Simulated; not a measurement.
# O4C4H2Li2Yb4As4, PBE: a self-consistent calculation at fixed positions

Program: an electronic-structure code (development build), plane waves with its own PAW datasets. The cell is a stack of two films. It was generated, and needn't be a real material.

## Input

Lengths are in Å, energies in eV and positions fractional. Keys for the starting density, mixing and convergence are left out.

```yaml
crystal:
  lattice:
    - [4.575739, 0.131411, 0.133744]
    - [0.229365, -3.706915, -0.054168]
    - [0.564632, 0.331795, 19.242649]
  atoms:
    - { symbol: O, position: [0.990672, 0.917443, 0.216623] }
    - { symbol: O, position: [0.22828, 0.11164, 0.045733] }
    - { symbol: O, position: [0.440565, 0.616533, 0.187366] }
    - { symbol: O, position: [0.79673, 0.428278, 0.073472] }
    - { symbol: C, position: [0.273799, 0.832718, 0.229193] }
    - { symbol: C, position: [0.969957, 0.205845, 0.035357] }
    - { symbol: C, position: [0.362015, 0.948635, 0.301522] }
    - { symbol: C, position: [0.206935, 0.123171, 0.350462] }
    - { symbol: H, position: [0.604353, 0.905256, 0.303103] }
    - { symbol: H, position: [0.003466, 0.158978, 0.347621] }
    - { symbol: Li, position: [0.830105, 0.476966, 0.18062] }
    - { symbol: Li, position: [0.400375, 0.556135, 0.086901] }
    - { symbol: Yb, position: [0.844969, 0.079251, 0.461169] }
    - { symbol: Yb, position: [0.341136, 0.554396, 0.610166] }
    - { symbol: Yb, position: [0.835594, 0.05967, 0.753873] }
    - { symbol: Yb, position: [0.34299, 0.57574, 0.900911] }
    - { symbol: As, position: [0.327824, 0.578479, 0.463875] }
    - { symbol: As, position: [0.853153, 0.084453, 0.6101] }
    - { symbol: As, position: [0.354281, 0.565822, 0.756516] }
    - { symbol: As, position: [0.827761, 0.073266, 0.904365] }
kpoints:
  mp_grid: { grid: [4, 5, 1], shift: [0.5, 0.5, 0.5] }
magnetization:
  spin_polarized: false
scf:
  occupations: { method: fermi_dirac }
  lower_state_search: "off"
hamiltonian:
  pseudopotentials: { kind: paw }
  xc: pbe
basis:
  ecutwfc: 420
```

## Result

- Free energy: -78324.9924 eV per cell, -3916.2496 eV per atom (its zero depends on the PAW datasets)
- Energy extrapolated to zero smearing: -78324.7337 eV per cell
- Valence electrons: 204
- k-points at the start of the run: 10
- Spin: not polarised

Electrons near each atom are the smooth valence density's integral over a sphere (radii in Å: O 0.95, C 1.06, H 0.66, Li 1.40, Yb 1.40, As 1.40). The spheres may overlap, only waves up to 11 Å⁻¹ are summed, and the values aren't ionic charges.

| Atom | Electrons |
|---|---|
| O 1 | 5.82 |
| O 2 | 5.94 |
| O 3 | 5.91 |
| O 4 | 5.88 |
| C 5 | 5.00 |
| C 6 | 5.06 |
| C 7 | 4.67 |
| C 8 | 4.49 |
| H 9 | 0.84 |
| H 10 | 1.09 |
| Li 11 | 3.42 |
| Li 12 | 3.37 |
| Yb 13 | 22.04 |
| Yb 14 | 22.05 |
| Yb 15 | 22.05 |
| Yb 16 | 22.04 |
| As 17 | 14.01 |
| As 18 | 14.19 |
| As 19 | 14.20 |
| As 20 | 14.05 |

Long-wave Fourier components of the smooth valence density, as its integral over the cell times exp(-iG·r), in electrons:

| h k l | d, Å | Re | Im |
|---|---|---|---|
| 0 0 1 | 19.210 | -16.3 | 43.0 |
| 0 0 2 | 9.605 | 8.24 | 3.61 |
| 0 0 3 | 6.404 | -19.6 | 3.92 |
| 0 0 4 | 4.803 | 0.60 | 24.0 |
| 1 0 0 | 4.569 | 2.83 | -8.15 |
| 1 0 1 | 4.506 | -8.52 | -7.48 |
| 1 0 -1 | 4.386 | 0.61 | 1.41 |
| 1 0 2 | 4.226 | 3.16 | -1.29 |
| 1 0 -2 | 4.033 | 3.20 | -1.53 |
| 0 0 5 | 3.842 | -2.96 | -15.0 |
| 1 0 3 | 3.829 | 23.0 | -24.0 |
| 0 1 0 | 3.711 | 2.85 | -2.50 |
| 0 1 -1 | 3.665 | -13.3 | 8.85 |
| 0 1 1 | 3.622 | -6.33 | -5.03 |

This state isn't known to be the ground state.
